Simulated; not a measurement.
# Cs2YSi6Na, PBEsol with spin-orbit coupling: a self-consistent calculation at fixed positions

Program: an electronic-structure code (development build), plane waves with its own PAW datasets. The cell is a known structure type with other elements put in, at an estimated volume. It was generated, and needn't be a real material.

## Input

Lengths are in Å, energies in eV and positions fractional. Keys for the starting density, mixing and convergence are left out.

```yaml
crystal:
  lattice:
    - [0.0, 5.007712, 5.007712]
    - [5.007712, 0.0, 5.007712]
    - [5.007712, 5.007712, 0.0]
  atoms:
    - { symbol: Cs, position: [0.25, 0.25, 0.25] }
    - { symbol: Cs, position: [0.75, 0.75, 0.75] }
    - { symbol: "Y", position: [0.0, 0.0, 0.0] }
    - { symbol: Si, position: [0.7561, 0.2439, 0.2439] }
    - { symbol: Si, position: [0.2439, 0.7561, 0.2439] }
    - { symbol: Si, position: [0.2439, 0.7561, 0.7561] }
    - { symbol: Si, position: [0.7561, 0.2439, 0.7561] }
    - { symbol: Si, position: [0.2439, 0.2439, 0.7561] }
    - { symbol: Si, position: [0.7561, 0.7561, 0.2439] }
    - { symbol: Na, position: [0.5, 0.5, 0.5] }
kpoints:
  mp_grid: { grid: [3, 3, 3], shift: [0.0, 0.0, 0.0] }
magnetization:
  noncollinear: true
  spin_orbit: true
scf:
  occupations: { method: fermi_dirac }
hamiltonian:
  pseudopotentials: { kind: paw_fr }
  xc: pbesol
basis:
  ecutwfc: 420
```

## Result

- Free energy: -20170.0155 eV per cell, -2017.0016 eV per atom (its zero depends on the PAW datasets)
- Energy extrapolated to zero smearing: -20169.9083 eV per cell
- Valence electrons: 62
- k-points at the start of the run: 4
- Spin: spinor wavefunctions, with every site's spin moment under 0.01 μB

Electrons near each atom are the smooth valence density's integral over a sphere (radii in Å: Cs 1.40, Y 1.40, Si 1.40, Na 1.40). The spheres may overlap, only waves up to 11 Å⁻¹ are summed, and the values aren't ionic charges.

| Atom | Electrons |
|---|---|
| Cs 1 | 6.73 |
| Cs 2 | 6.73 |
| Y 3 | 9.88 |
| Si 4 | 2.97 |
| Si 5 | 2.97 |
| Si 6 | 2.97 |
| Si 7 | 2.97 |
| Si 8 | 2.97 |
| Si 9 | 2.97 |
| Na 10 | 8.85 |

Long-wave Fourier components of the smooth valence density, as its integral over the cell times exp(-iG·r), in electrons:

| h k l | d, Å | Re | Im |
|---|---|---|---|
| 0 0 1 | 5.782 | 1.43 | 0.00 |
| 0 1 0 | 5.782 | 1.43 | 0.00 |
| 1 0 0 | 5.782 | 1.43 | 0.00 |
| 1 1 1 | 5.782 | 1.43 | 0.00 |
| 0 1 1 | 5.008 | 9.38 | 0.00 |
| 1 0 1 | 5.008 | 9.38 | 0.00 |
| 1 1 0 | 5.008 | 9.38 | 0.00 |
| 0 1 -1 | 3.541 | 18.5 | 0.00 |
| 1 0 -1 | 3.541 | 18.5 | 0.00 |
| 1 1 2 | 3.541 | 18.5 | 0.00 |
| 1 2 1 | 3.541 | 18.5 | 0.00 |
| 1 -1 0 | 3.541 | 18.5 | 0.00 |
| 2 1 1 | 3.541 | 18.5 | 0.00 |
| 0 1 2 | 3.020 | -1.39 | 0.00 |

This state isn't known to be the ground state.
